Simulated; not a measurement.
# C2Rb2Pd, PBE: a self-consistent calculation at fixed positions

Program: an electronic-structure code (development build), plane waves with its own PAW datasets. The cell is strained, with displaced atoms. It was generated, and needn't be a real material.

## Input

Lengths are in Å, energies in eV and positions fractional. Keys for the starting density, mixing and convergence are left out.

```yaml
crystal:
  lattice:
    - [2.676235, 4.468102, -0.004003]
    - [-2.682806, 4.471895, -0.045676]
    - [0.041134, -0.028311, 5.091226]
  atoms:
    - { symbol: C, position: [0.007122, 0.996452, 0.38391] }
    - { symbol: C, position: [0.002882, 0.998872, 0.621243] }
    - { symbol: Rb, position: [0.334544, 0.337797, 0.276036] }
    - { symbol: Rb, position: [0.668732, 0.663156, 0.719697] }
    - { symbol: Pd, position: [0.999687, 0.000608, 0.003051] }
kpoints:
  mp_grid: { grid: [4, 4, 4], shift: [0.5, 0.0, 0.0] }
magnetization:
  spin_polarized: false
scf:
  occupations: { method: fermi_dirac }
  lower_state_search: "off"
hamiltonian:
  pseudopotentials: { kind: paw }
  xc: pbe
basis:
  ecutwfc: 420
```

## Result

- Free energy: -14008.9485 eV per cell, -2801.7897 eV per atom (its zero depends on the PAW datasets)
- Energy extrapolated to zero smearing: -14008.9484 eV per cell
- Valence electrons: 44
- k-points at the start of the run: 32
- Spin: not polarised

Electrons near each atom are the smooth valence density's integral over a sphere (radii in Å: C 1.06, Rb 1.40, Pd 1.40). The spheres may overlap, only waves up to 11 Å⁻¹ are summed, and the values aren't ionic charges.

| Atom | Electrons |
|---|---|
| C 1 | 4.49 |
| C 2 | 4.48 |
| Rb 3 | 7.49 |
| Rb 4 | 7.49 |
| Pd 5 | 17.73 |

Long-wave Fourier components of the smooth valence density, as its integral over the cell times exp(-iG·r), in electrons:

| h k l | d, Å | Re | Im |
|---|---|---|---|
| 0 0 1 | 5.090 | 8.13 | -0.25 |
| 0 1 0 | 4.599 | 15.1 | 0.06 |
| 1 0 0 | 4.593 | 15.3 | -0.11 |
| 1 1 0 | 4.470 | 15.4 | -0.06 |
| 0 1 -1 | 3.446 | 18.0 | -0.08 |
| 1 0 1 | 3.424 | 1.32 | -0.05 |
| 1 0 -1 | 3.397 | 18.0 | 0.11 |
| 0 1 1 | 3.380 | 1.60 | -0.36 |
| 1 1 -1 | 3.377 | 1.29 | 0.42 |
| 1 1 1 | 3.340 | 17.7 | -0.14 |
| 1 -1 0 | 2.679 | 21.6 | -0.18 |
| 1 2 0 | 2.606 | 20.8 | -0.17 |
| 2 1 0 | 2.603 | 20.8 | -0.34 |
| 0 0 2 | 2.545 | 4.33 | -0.56 |

This state isn't known to be the ground state.
